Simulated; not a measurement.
# YSbNi, a composed functional: a self-consistent calculation at fixed positions

Program: an electronic-structure code (development build), plane waves with its own PAW datasets. The cell is strained, with displaced atoms. It was generated, and needn't be a real material.

## Input

Lengths are in Å, energies in eV and positions fractional. Keys for the starting density, mixing and convergence are left out.

```yaml
crystal:
  lattice:
    - [0.011464, 3.191955, 3.290668]
    - [3.107875, 0.073837, 3.228294]
    - [3.212707, 3.234413, -0.030995]
  atoms:
    - { symbol: "Y", position: [0.47885, 0.509569, 0.526107] }
    - { symbol: Sb, position: [0.017698, 0.973857, 0.985307] }
    - { symbol: Ni, position: [0.294457, 0.210031, 0.25414] }
kpoints:
  mp_grid: { grid: [5, 5, 5], shift: [0.5, 0.0, 0.5] }
magnetization:
  spin_polarized: false
scf:
  occupations: { method: fermi_dirac, width: 0.0326 }
  lower_state_search: "off"
hamiltonian:
  pseudopotentials: { kind: paw }
  xc: { exchange: { rpbe: 0.74, rpw86: 0.26 }, correlation: pbe }
basis:
  ecutwfc: 420
```

## Result

- Free energy: -16220.5203 eV per cell, -5406.8401 eV per atom (its zero depends on the PAW datasets)
- Energy extrapolated to zero smearing: -16220.5203 eV per cell
- Valence electrons: 44
- k-points at the start of the run: 63
- Spin: not polarised

Electrons near each atom are the smooth valence density's integral over a sphere (radii in Å: Y 1.40, Sb 1.40, Ni 1.38). The spheres may overlap, only waves up to 11 Å⁻¹ are summed, and the values aren't ionic charges.

| Atom | Electrons |
|---|---|
| Y 1 | 9.03 |
| Sb 2 | 13.24 |
| Ni 3 | 17.72 |

Long-wave Fourier components of the smooth valence density, as the integral over the cell of the density times exp(-iG·r), in electrons:

| h k l | d, Å | Re | Im |
|---|---|---|---|
| 0 0 1 | 3.765 | 3.57 | -13.0 |
| 1 1 1 | 3.717 | 4.61 | 17.1 |
| 1 0 0 | 3.696 | -0.28 | -16.4 |
| 0 1 0 | 3.602 | 7.44 | -12.3 |
| 1 1 0 | 3.274 | 1.09 | 1.32 |
| 1 0 1 | 3.175 | 1.53 | 3.88 |
| 0 1 1 | 3.152 | 0.72 | -2.02 |
| 1 0 -1 | 2.305 | 21.5 | -3.25 |
| 2 1 1 | 2.291 | 21.5 | -3.43 |
| 1 1 2 | 2.279 | 21.6 | -0.24 |
| 0 1 -1 | 2.267 | 21.3 | 4.03 |
| 1 2 1 | 2.238 | 20.9 | 3.75 |
| 1 -1 0 | 2.196 | 19.3 | -6.84 |
| 1 1 -1 | 1.979 | 3.01 | -11.2 |

This state isn't known to be the ground state. Spin polarisation was switched off, and a magnetic state may lie much lower.
